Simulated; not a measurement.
# Rb4Se6Ge2, a composed functional: a self-consistent calculation at fixed positions

Program: an electronic-structure code (development build), plane waves with its own PAW datasets. The cell is strained, with displaced atoms. It was generated, and needn't be a real material.

## Input

Lengths are in Å, energies in eV and positions fractional. Keys for the starting density, mixing and convergence are left out.

```yaml
crystal:
  lattice:
    - [-0.059068, 6.953358, -0.049845]
    - [7.089477, -3.53417, 0.036831]
    - [-1.366092, 3.545007, -8.171683]
  atoms:
    - { symbol: Rb, position: [0.781869, 0.437646, 0.851889] }
    - { symbol: Rb, position: [0.197791, 0.538682, 0.177118] }
    - { symbol: Se, position: [0.138779, 0.828948, 0.583969] }
    - { symbol: Se, position: [0.899528, 0.168234, 0.393449] }
    - { symbol: Ge, position: [0.12956, 0.06133, 0.776664] }
    - { symbol: Ge, position: [0.881727, 0.929844, 0.165542] }
    - { symbol: Se, position: [0.293902, 0.007084, 0.003074] }
    - { symbol: Se, position: [0.727587, 0.984098, 0.987033] }
    - { symbol: Rb, position: [0.597779, 0.826694, 0.629675] }
    - { symbol: Rb, position: [0.386771, 0.197422, 0.387782] }
    - { symbol: Se, position: [0.307943, 0.386791, 0.76455] }
    - { symbol: Se, position: [0.701502, 0.636701, 0.208589] }
kpoints:
  mp_grid: { grid: [3, 3, 3], shift: [0.0, 0.5, 0.5] }
magnetization:
  spin_polarized: false
scf:
  occupations: { method: gaussian, width: 0.0184 }
  lower_state_search: "off"
hamiltonian:
  pseudopotentials: { kind: paw }
  xc:
    exchange: { pbe: { weight: 1.0, kappa: 1.275, mu: 0.26 } }
    correlation: lda
basis:
  ecutwfc: 420
```

## Result

- Free energy: -55280.5068 eV per cell, -4606.7089 eV per atom (its zero depends on the PAW datasets)
- Energy extrapolated to zero smearing: -55280.5068 eV per cell
- Valence electrons: 160
- k-points at the start of the run: 14
- Spin: not polarised

Electrons near each atom are the smooth valence density's integral over a sphere (radii in Å: Rb 1.40, Se 1.40, Ge 1.40). The spheres may overlap, only waves up to 11 Å⁻¹ are summed, and the values aren't ionic charges.

| Atom | Electrons |
|---|---|
| Rb 1 | 7.48 |
| Rb 2 | 7.47 |
| Se 3 | 15.30 |
| Se 4 | 15.16 |
| Ge 5 | 13.18 |
| Ge 6 | 13.25 |
| Se 7 | 15.02 |
| Se 8 | 15.08 |
| Rb 9 | 7.47 |
| Rb 10 | 7.51 |
| Se 11 | 15.11 |
| Se 12 | 15.31 |

Long-wave Fourier components of the smooth valence density, as its integral over the cell times exp(-iG·r), in electrons:

| h k l | d, Å | Re | Im |
|---|---|---|---|
| 0 0 1 | 8.144 | 16.1 | 1.03 |
| 0 1 0 | 6.964 | 38.1 | 1.56 |
| 1 -1 1 | 6.016 | 18.6 | -1.58 |
| 1 0 0 | 5.901 | 15.7 | -2.77 |
| 0 1 -1 | 5.780 | 0.87 | 1.94 |
| 1 -1 0 | 5.678 | 33.7 | 1.45 |
| 1 0 1 | 5.671 | 25.9 | 5.25 |
| 0 1 1 | 4.911 | 19.5 | 4.83 |
| 1 -1 2 | 4.287 | -45.5 | -11.0 |
| 1 0 -1 | 4.207 | -41.7 | 13.1 |
| 0 0 2 | 4.072 | -9.14 | -6.20 |
| 1 0 2 | 3.964 | -7.60 | 2.35 |
| 1 -1 -1 | 3.936 | -2.03 | 1.55 |
| 1 -2 1 | 3.910 | 4.97 | -4.31 |

This state isn't known to be the ground state.
